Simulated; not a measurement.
# AuTmSn, PBE: a self-consistent calculation at fixed positions

Program: an electronic-structure code (development build), plane waves with its own PAW datasets. The cell is strained, with displaced atoms. It was generated, and needn't be a real material.

## Input

Lengths are in Å, energies in eV and positions fractional. Keys for the starting density, mixing and convergence are left out.

```yaml
crystal:
  lattice:
    - [0.009333, 3.38591, 3.379524]
    - [3.303496, 0.033831, 3.355027]
    - [3.31336, 3.371277, 0.023967]
  atoms:
    - { symbol: Au, position: [0.203946, 0.262392, 0.277785] }
    - { symbol: Tm, position: [0.497116, 0.519221, 0.512488] }
    - { symbol: Sn, position: [0.97352, 0.97713, 0.061936] }
kpoints:
  mp_grid: { grid: [5, 5, 5], shift: [0.5, 0.0, 0.5] }
magnetization:
  spin_polarized: false
scf:
  occupations: { method: fermi_dirac }
  lower_state_search: "off"
hamiltonian:
  pseudopotentials: { kind: paw }
  xc: pbe
basis:
  ecutwfc: 420
```

## Result

- Free energy: -32086.8978 eV per cell, -10695.6326 eV per atom (its zero depends on the PAW datasets)
- Energy extrapolated to zero smearing: -32086.6839 eV per cell
- Valence electrons: 56
- k-points at the start of the run: 63
- Spin: not polarised

Electrons near each atom are the smooth valence density's integral over a sphere (radii in Å: Au 1.40, Tm 1.40, Sn 1.40). The spheres may overlap, only waves up to 11 Å⁻¹ are summed, and the values aren't ionic charges.

| Atom | Electrons |
|---|---|
| Au 1 | 18.01 |
| Tm 2 | 20.93 |
| Sn 3 | 12.30 |

Long-wave Fourier components of the smooth valence density, as its integral over the cell times exp(-iG·r), in electrons:

| h k l | d, Å | Re | Im |
|---|---|---|---|
| 1 1 1 | 3.882 | -8.29 | 16.5 |
| 1 0 0 | 3.868 | -4.10 | -12.2 |
| 0 0 1 | 3.846 | -11.1 | -16.2 |
| 0 1 0 | 3.831 | -9.04 | -10.4 |
| 1 0 1 | 3.361 | 12.7 | -4.45 |
| 1 1 0 | 3.355 | 12.6 | -1.69 |
| 0 1 1 | 3.304 | 12.6 | -2.26 |
| 2 1 1 | 2.392 | 28.5 | 1.30 |
| 1 1 2 | 2.363 | 27.6 | -7.57 |
| 0 1 -1 | 2.358 | 27.8 | 3.52 |
| 1 0 -1 | 2.354 | 26.8 | 8.65 |
| 1 2 1 | 2.354 | 28.1 | -3.95 |
| 1 -1 0 | 2.349 | 27.9 | 5.21 |
| 2 1 2 | 2.035 | -5.32 | -5.78 |

This state isn't known to be the ground state.
